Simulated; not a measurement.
# Rb2F6LaMo, a composed functional: a self-consistent calculation at fixed positions

Program: an electronic-structure code (development build), plane waves with its own PAW datasets. The cell is a known structure type with other elements put in, at an estimated volume. It was generated, and needn't be a real material.

## Input

Lengths are in Å, energies in eV and positions fractional. Keys for the starting density, mixing and convergence are left out.

```yaml
crystal:
  lattice:
    - [0.0, 4.724504, 4.724504]
    - [4.724504, 0.0, 4.724504]
    - [4.724504, 4.724504, 0.0]
  atoms:
    - { symbol: Rb, position: [0.25, 0.25, 0.25] }
    - { symbol: Rb, position: [0.75, 0.75, 0.75] }
    - { symbol: F, position: [0.765, 0.235, 0.235] }
    - { symbol: F, position: [0.235, 0.765, 0.235] }
    - { symbol: F, position: [0.235, 0.765, 0.765] }
    - { symbol: F, position: [0.765, 0.235, 0.765] }
    - { symbol: F, position: [0.235, 0.235, 0.765] }
    - { symbol: F, position: [0.765, 0.765, 0.235] }
    - { symbol: La, position: [0.5, 0.5, 0.5] }
    - { symbol: Mo, position: [0.0, 0.0, 0.0] }
kpoints:
  mp_grid: { grid: [4, 4, 4], shift: [0.0, 0.0, 0.0] }
magnetization:
  spin_polarized: false
scf:
  occupations: { method: fermi_dirac, width: 0.0612 }
  lower_state_search: "off"
hamiltonian:
  pseudopotentials: { kind: paw }
  xc: { exchange: { pbe: 0.76, rpbe: 0.24 }, correlation: pbe }
basis:
  ecutwfc: 420
```

## Result

- Free energy: -22608.4327 eV per cell, -2260.8433 eV per atom (its zero depends on the PAW datasets)
- Energy extrapolated to zero smearing: -22608.3410 eV per cell
- Valence electrons: 85
- k-points at the start of the run: 8
- Spin: not polarised

Electrons near each atom are the smooth valence density's integral over a sphere (radii in Å: Rb 1.40, F 0.96, La 1.40, Mo 1.40). The spheres may overlap, only waves up to 11 Å⁻¹ are summed, and the values aren't ionic charges.

| Atom | Electrons |
|---|---|
| Rb 1 | 7.44 |
| Rb 2 | 7.44 |
| F 3 | 6.68 |
| F 4 | 6.68 |
| F 5 | 6.68 |
| F 6 | 6.68 |
| F 7 | 6.68 |
| F 8 | 6.68 |
| La 9 | 8.16 |
| Mo 10 | 12.46 |

Long-wave Fourier components of the smooth valence density, as its integral over the cell times exp(-iG·r), in electrons:

| h k l | d, Å | Re | Im |
|---|---|---|---|
| 0 0 1 | 5.455 | 7.55 | 0.00 |
| 0 1 0 | 5.455 | 7.55 | 0.00 |
| 1 0 0 | 5.455 | 7.55 | 0.00 |
| 1 1 1 | 5.455 | 7.55 | 0.00 |
| 0 1 1 | 4.724 | 18.2 | 0.00 |
| 1 0 1 | 4.724 | 18.2 | 0.00 |
| 1 1 0 | 4.724 | 18.2 | 0.00 |
| 0 1 -1 | 3.341 | 11.6 | 0.00 |
| 1 0 -1 | 3.341 | 11.6 | 0.00 |
| 1 1 2 | 3.341 | 11.6 | 0.00 |
| 1 2 1 | 3.341 | 11.6 | 0.00 |
| 1 -1 0 | 3.341 | 11.6 | 0.00 |
| 2 1 1 | 3.341 | 11.6 | 0.00 |
| 1 1 -1 | 2.849 | 2.61 | 0.00 |

This state isn't known to be the ground state.
